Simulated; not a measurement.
# Fe5Y, BLYP: a self-consistent calculation at fixed positions

Program: an electronic-structure code (development build), plane waves with its own PAW datasets. The cell is strained, with displaced atoms. It was generated, and needn't be a real material.

## Input

Lengths are in Å, energies in eV and positions fractional. Keys for the starting density, mixing and convergence are left out.

```yaml
crystal:
  lattice:
    - [2.460301, 4.254319, 0.036561]
    - [-2.450098, 4.248428, -0.017356]
    - [0.044949, 0.009244, 4.059242]
  atoms:
    - { symbol: Fe, position: [0.432034, 0.551341, 0.497289] }
    - { symbol: Fe, position: [0.527979, 0.98437, 0.490179] }
    - { symbol: Fe, position: [0.001194, 0.46178, 0.476634] }
    - { symbol: "Y", position: [0.013321, 0.9798, 0.963213] }
    - { symbol: Fe, position: [0.358019, 0.351436, 0.976988] }
    - { symbol: Fe, position: [0.675295, 0.681536, 0.964723] }
kpoints:
  mp_grid: { grid: [4, 4, 5], shift: [0.0, 0.0, 0.0] }
magnetization:
  spin_polarized: false
scf:
  occupations: { method: tetrahedron }
  lower_state_search: "off"
hamiltonian:
  pseudopotentials: { kind: paw }
  xc: blyp
basis:
  ecutwfc: 420
```

## Result

- Free energy: -26300.5408 eV per cell, -4383.4235 eV per atom (its zero depends on the PAW datasets)
- Valence electrons: 91
- k-points at the start of the run: 42
- Spin: not polarised

Electrons near each atom are the smooth valence density's integral over a sphere (radii in Å: Fe 1.40, Y 1.40). The spheres may overlap, only waves up to 11 Å⁻¹ are summed, and the values aren't ionic charges.

| Atom | Electrons |
|---|---|
| Fe 1 | 16.05 |
| Fe 2 | 15.99 |
| Fe 3 | 15.92 |
| Y 4 | 9.07 |
| Fe 5 | 15.96 |
| Fe 6 | 15.96 |

Long-wave Fourier components of the smooth valence density, as its integral over the cell times exp(-iG·r), in electrons:

| h k l | d, Å | Re | Im |
|---|---|---|---|
| 1 0 0 | 4.256 | -19.2 | -2.42 |
| 1 1 0 | 4.251 | -17.5 | 2.15 |
| 0 1 0 | 4.247 | -18.7 | 4.74 |
| 0 0 1 | 4.059 | -6.57 | 3.49 |
| 1 0 1 | 2.969 | 2.43 | 1.76 |
| 0 1 -1 | 2.959 | 5.49 | -0.63 |
| 1 1 1 | 2.942 | 6.25 | 4.29 |
| 1 1 -1 | 2.929 | 6.19 | 1.61 |
| 0 1 1 | 2.910 | 2.65 | -0.13 |
| 1 0 -1 | 2.906 | 3.95 | 5.29 |
| 2 1 0 | 2.457 | 14.2 | -16.1 |
| 1 -1 0 | 2.455 | 11.9 | 11.1 |
| 1 2 0 | 2.452 | 12.1 | 0.97 |
| 2 0 0 | 2.128 | 19.1 | 4.46 |

This state isn't known to be the ground state.
